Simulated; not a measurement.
# Cu2As4, PBE with spin-orbit coupling: a self-consistent calculation at fixed positions

Program: an electronic-structure code (development build), plane waves with its own PAW datasets. The cell is a known structure type with other elements put in, at an estimated volume. It was generated, and needn't be a real material.

## Input

Lengths are in Å, energies in eV and positions fractional. Keys for the starting density, mixing and convergence are left out.

```yaml
crystal:
  lattice:
    - [0.0, 3.249082, 0.0]
    - [4.463549, -1.624541, 0.0]
    - [-0.738989, 1.624541, -6.623529]
  atoms:
    - { symbol: Cu, position: [0.8452, 0.3922, 0.7018], spin: 1, spin_axis: [-0.10773, 0.23682, -0.96556] }
    - { symbol: Cu, position: [0.1548, 0.6078, 0.2982], spin: 1, spin_axis: [-0.10773, 0.23682, -0.96556] }
    - { symbol: As, position: [0.1665, 0.2568, 0.9688] }
    - { symbol: As, position: [0.8785, 0.7432, 0.0312] }
    - { symbol: As, position: [0.5933, 0.8021, 0.6067] }
    - { symbol: As, position: [0.3979, 0.1979, 0.3933] }
kpoints:
  mp_grid: { grid: [6, 4, 3], shift: [0.5, 0.0, 0.5] }
magnetization:
  noncollinear: true
  spin_orbit: true
scf:
  occupations: { method: fermi_dirac, width: 0.0132 }
hamiltonian:
  pseudopotentials: { kind: paw_fr }
  xc: pbe
basis:
  ecutwfc: 420
```

## Result

- Free energy: -32674.0203 eV per cell, -5445.6701 eV per atom (its zero depends on the PAW datasets)
- Energy extrapolated to zero smearing: -32674.0193 eV per cell
- Valence electrons: 98
- k-points at the start of the run: 72
- Spin: spinor wavefunctions, with every site's spin moment under 0.01 μB

Electrons near each atom are the smooth valence density's integral over a sphere (radii in Å: Cu 1.40, As 1.40). The spheres may overlap, only waves up to 11 Å⁻¹ are summed, and the values aren't ionic charges.

| Atom | Electrons |
|---|---|
| Cu 1 | 18.74 |
| Cu 2 | 18.74 |
| As 3 | 14.17 |
| As 4 | 14.17 |
| As 5 | 14.02 |
| As 6 | 14.02 |

Long-wave Fourier components of the smooth valence density, as its integral over the cell times exp(-iG·r), in electrons:

| h k l | d, Å | Re | Im |
|---|---|---|---|
| 0 0 1 | 6.623 | -5.25 | 0.00 |
| 0 1 0 | 4.436 | -19.1 | 0.00 |
| 0 1 -1 | 3.891 | -9.43 | 0.00 |
| 0 1 1 | 3.510 | 10.6 | 0.00 |
| 0 0 2 | 3.312 | -0.44 | 0.00 |
| 1 0 0 | 2.998 | 12.3 | -2.19 |
| 1 -1 1 | 2.998 | 12.3 | -2.19 |
| 1 0 1 | 2.949 | -7.11 | -1.97 |
| 1 -1 0 | 2.949 | -7.12 | -1.96 |
| 0 1 -2 | 2.807 | 3.80 | 0.00 |
| 1 0 -1 | 2.556 | 42.4 | -0.64 |
| 1 -1 2 | 2.556 | 42.4 | -0.64 |
| 0 1 2 | 2.523 | 31.2 | 0.00 |
| 1 0 2 | 2.466 | 21.6 | -1.95 |

This state isn't known to be the ground state.
